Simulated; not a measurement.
# HPd, PBE: a self-consistent calculation at fixed positions

Program: an electronic-structure code (development build), plane waves with its own PAW datasets. The cell is strained, with displaced atoms. It was generated, and needn't be a real material.

## Input

Lengths are in Å, energies in eV and positions fractional. Keys for the starting density, mixing and convergence are left out.

```yaml
crystal:
  lattice:
    - [-0.006981, 2.000636, 2.028248]
    - [2.032882, -0.012794, 2.034061]
    - [2.036411, 2.009978, -0.016323]
  atoms:
    - { symbol: H, position: [0.004556, 0.019679, 0.989351] }
    - { symbol: Pd, position: [0.49386, 0.484806, 0.49137] }
kpoints:
  mp_grid: { grid: [8, 8, 8], shift: [0.5, 0.5, 0.0] }
magnetization:
  spin_polarized: false
scf:
  occupations: { method: gaussian, width: 0.0417 }
  lower_state_search: "off"
hamiltonian:
  pseudopotentials: { kind: paw }
  xc: pbe
basis:
  ecutwfc: 420
```

## Result

- Free energy: -6988.8129 eV per cell, -3494.4065 eV per atom (its zero depends on the PAW datasets)
- Energy extrapolated to zero smearing: -6988.8126 eV per cell
- Valence electrons: 19
- k-points at the start of the run: 256
- Spin: not polarised

Electrons near each atom are the smooth valence density's integral over a sphere (radii in Å: H 0.66, Pd 1.40). The spheres may overlap, only waves up to 11 Å⁻¹ are summed, and the values aren't ionic charges.

| Atom | Electrons |
|---|---|
| H 1 | 0.62 |
| Pd 2 | 17.49 |

Long-wave Fourier components of the smooth valence density, as the integral over the cell of the density times exp(-iG·r), in electrons:

| h k l | d, Å | Re | Im |
|---|---|---|---|
| 0 0 1 | 2.355 | -8.73 | -0.47 |
| 0 1 0 | 2.349 | -8.67 | -0.94 |
| 1 0 0 | 2.340 | -8.67 | -0.37 |
| 1 1 1 | 2.330 | -8.47 | -1.76 |
| 1 1 0 | 2.039 | 7.93 | 0.96 |
| 0 1 1 | 2.038 | 7.92 | 1.11 |
| 1 0 1 | 2.012 | 7.82 | 0.71 |
| 1 0 -1 | 1.445 | 4.03 | -0.08 |
| 0 1 -1 | 1.440 | 3.99 | 0.12 |
| 1 2 1 | 1.438 | 3.82 | 1.01 |
| 1 -1 0 | 1.433 | 3.93 | -0.19 |
| 1 1 2 | 1.431 | 3.81 | 0.89 |
| 2 1 1 | 1.424 | 3.78 | 0.81 |
| 1 1 -1 | 1.233 | -2.16 | -0.20 |

This state isn't known to be the ground state.
